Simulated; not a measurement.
# In2VLi, PBE: a self-consistent calculation at fixed positions

Program: an electronic-structure code (development build), plane waves with its own PAW datasets. The cell is a known structure type with other elements put in, then strained and with its atoms displaced. It was generated, and needn't be a real material.

## Input

Lengths are in Å, energies in eV and positions fractional. Keys for the starting density, mixing and convergence are left out.

```yaml
crystal:
  lattice:
    - [4.068488, 0.013065, -0.072939]
    - [-2.022929, 3.5442, 0.050155]
    - [-0.115504, 0.025025, 6.384953]
  atoms:
    - { symbol: In, position: [0.684793, 0.34105, 0.163271] }
    - { symbol: In, position: [0.36069, 0.627969, 0.604861] }
    - { symbol: V, position: [0.320138, 0.611846, 0.014378] }
    - { symbol: Li, position: [0.000512, 0.053303, 0.439468] }
kpoints:
  mp_grid: { grid: [5, 5, 3], shift: [0.0, 0.0, 0.5] }
magnetization:
  spin_polarized: false
scf:
  occupations: { method: gaussian, width: 0.0463 }
  lower_state_search: "off"
hamiltonian:
  pseudopotentials: { kind: paw }
  xc: pbe
basis:
  ecutwfc: 420
```

## Result

- Free energy: -14309.0443 eV per cell, -3577.2611 eV per atom (its zero depends on the PAW datasets)
- Energy extrapolated to zero smearing: -14309.0417 eV per cell
- Valence electrons: 42
- k-points at the start of the run: 38
- Spin: not polarised

Electrons near each atom are the smooth valence density's integral over a sphere (radii in Å: In 1.40, V 1.40, Li 1.40). The spheres may overlap, only waves up to 11 Å⁻¹ are summed, and the values aren't ionic charges.

| Atom | Electrons |
|---|---|
| In 1 | 11.76 |
| In 2 | 11.49 |
| V 3 | 12.06 |
| Li 4 | 2.93 |

Long-wave Fourier components of the smooth valence density, as its integral over the cell times exp(-iG·r), in electrons:

| h k l | d, Å | Re | Im |
|---|---|---|---|
| 0 0 1 | 6.382 | 6.12 | -4.78 |
| 0 1 0 | 3.551 | -15.8 | 4.22 |
| 1 0 0 | 3.539 | -10.8 | -7.06 |
| 1 -1 0 | 3.519 | -6.12 | 11.0 |
| 0 0 2 | 3.191 | 8.02 | -15.0 |
| 1 0 -1 | 3.131 | -12.1 | 1.55 |
| 1 -1 -1 | 3.128 | 3.90 | -4.62 |
| 0 1 1 | 3.113 | -14.8 | -1.49 |
| 0 1 -1 | 3.092 | 2.69 | -2.00 |
| 1 0 1 | 3.059 | 5.91 | -0.02 |
| 1 -1 1 | 3.037 | -14.3 | 0.82 |
| 1 -1 -2 | 2.406 | -1.44 | 5.75 |
| 1 0 -2 | 2.403 | -0.93 | -17.3 |
| 0 1 2 | 2.383 | -2.81 | 16.2 |

This state isn't known to be the ground state.
